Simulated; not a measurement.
# LiMo, a composed functional: a self-consistent calculation at fixed positions

Program: an electronic-structure code (development build), plane waves with its own PAW datasets. The cell is a known structure type with other elements put in, at an estimated volume. It was generated, and needn't be a real material.

## Input

Lengths are in Å, energies in eV and positions fractional. Keys for the starting density, mixing and convergence are left out.

```yaml
crystal:
  lattice:
    - [2.727387, 0.0, 0.0]
    - [-1.363693, 2.361989, 0.0]
    - [0.0, 0.0, 4.22505]
  atoms:
    - { symbol: Li, position: [0.3333, 0.6667, 0.5] }
    - { symbol: Mo, position: [0.0, 0.0, 0.0] }
kpoints:
  mp_grid: { grid: [7, 7, 4], shift: [0.0, 0.0, 0.5] }
magnetization:
  spin_polarized: false
scf:
  occupations: { method: gaussian, width: 0.2133 }
  lower_state_search: "off"
hamiltonian:
  pseudopotentials: { kind: paw }
  xc: { exchange: r2scan, correlation: pbe }
basis:
  ecutwfc: 500
```

## Result

- Free energy: -5170.4786 eV per cell, -2585.2393 eV per atom (its zero depends on the PAW datasets)
- Energy extrapolated to zero smearing: -5170.4555 eV per cell
- Valence electrons: 17
- k-points at the start of the run: 32
- Spin: not polarised

Electrons near each atom are the smooth valence density's integral over a sphere (radii in Å: Li 1.40, Mo 1.40). The spheres may overlap, only waves up to 11 Å⁻¹ are summed, and the values aren't ionic charges.

| Atom | Electrons |
|---|---|
| Li 1 | 3.31 |
| Mo 2 | 12.79 |

Long-wave Fourier components of the smooth valence density, as its integral over the cell times exp(-iG·r), in electrons:

| h k l | d, Å | Re | Im |
|---|---|---|---|
| 0 0 1 | 4.225 | 7.91 | 0.00 |
| 1 0 0 | 2.362 | 4.78 | -1.42 |
| 0 1 0 | 2.362 | 4.78 | 1.42 |
| 1 -1 0 | 2.362 | 4.78 | 1.42 |
| 0 0 2 | 2.112 | 6.36 | 0.00 |
| 1 0 1 | 2.062 | 5.31 | 1.30 |
| 1 0 -1 | 2.062 | 5.31 | 1.30 |
| 0 1 1 | 2.062 | 5.31 | -1.30 |
| 0 1 -1 | 2.062 | 5.31 | -1.30 |
| 1 -1 1 | 2.062 | 5.31 | -1.30 |
| 1 -1 -1 | 2.062 | 5.31 | -1.30 |
| 1 0 2 | 1.575 | 1.92 | -1.11 |
| 1 0 -2 | 1.575 | 1.92 | -1.11 |
| 0 1 2 | 1.575 | 1.92 | 1.11 |

This state isn't known to be the ground state.
